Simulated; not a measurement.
# NaB2RhC, PBE: a self-consistent calculation at fixed positions

Program: an electronic-structure code (development build), plane waves with its own PAW datasets. The cell is a crystal's, with a point defect. It was generated, and needn't be a real material.

## Input

Lengths are in Å, energies in eV and positions fractional. Keys for the starting density, mixing and convergence are left out.

```yaml
crystal:
  lattice:
    - [3.199327, -0.012931, -0.030347]
    - [-1.610862, 2.690848, -0.016069]
    - [-0.04325, -1.849874, 5.309149]
  atoms:
    - { symbol: Na, position: [0.013432, 0.982384, 0.983005] }
    - { symbol: B, position: [0.243834, 0.50475, 0.703702] }
    - { symbol: B, position: [0.770891, 0.512603, 0.281024] }
    - { symbol: Rh, position: [0.548789, 0.035837, 0.523727] }
    - { symbol: C, position: [0.063064, 0.143214, 0.382831] }
kpoints:
  mp_grid: { grid: [7, 7, 4], shift: [0.5, 0.5, 0.0] }
magnetization:
  spin_polarized: false
scf:
  occupations: { method: fermi_dirac }
  lower_state_search: "off"
hamiltonian:
  pseudopotentials: { kind: paw }
  xc: pbe
basis:
  ecutwfc: 420
```

## Result

- Free energy: -8444.0613 eV per cell, -1688.8123 eV per atom (its zero depends on the PAW datasets)
- Energy extrapolated to zero smearing: -8444.0300 eV per cell
- Valence electrons: 36
- k-points at the start of the run: 99
- Spin: not polarised

Electrons near each atom are the smooth valence density's integral over a sphere (radii in Å: Na 1.40, B 1.15, Rh 1.40, C 1.06). The spheres may overlap, only waves up to 11 Å⁻¹ are summed, and the values aren't ionic charges.

| Atom | Electrons |
|---|---|
| Na 1 | 9.01 |
| B 2 | 3.35 |
| B 3 | 3.22 |
| Rh 4 | 17.82 |
| C 5 | 4.60 |

Long-wave Fourier components of the smooth valence density, as its integral over the cell times exp(-iG·r), in electrons:

| h k l | d, Å | Re | Im |
|---|---|---|---|
| 0 0 1 | 5.287 | -9.82 | 0.77 |
| 1 -1 0 | 2.720 | -1.86 | 0.56 |
| 1 0 0 | 2.685 | -0.83 | 1.68 |
| 0 1 -1 | 2.656 | -2.63 | 2.77 |
| 0 0 2 | 2.643 | 13.4 | 0.25 |
| 1 0 -1 | 2.611 | 12.5 | -0.64 |
| 1 -1 1 | 2.601 | 12.6 | -4.80 |
| 0 1 0 | 2.524 | 14.2 | -2.77 |
| 1 -1 -1 | 2.269 | 13.4 | -0.88 |
| 0 1 -2 | 2.247 | 13.8 | -1.45 |
| 1 0 1 | 2.224 | 12.6 | -3.81 |
| 1 0 -2 | 2.102 | -1.97 | -2.94 |
| 1 -1 2 | 2.077 | -1.10 | 4.07 |
| 0 1 1 | 2.026 | -2.06 | 3.71 |

This state isn't known to be the ground state.
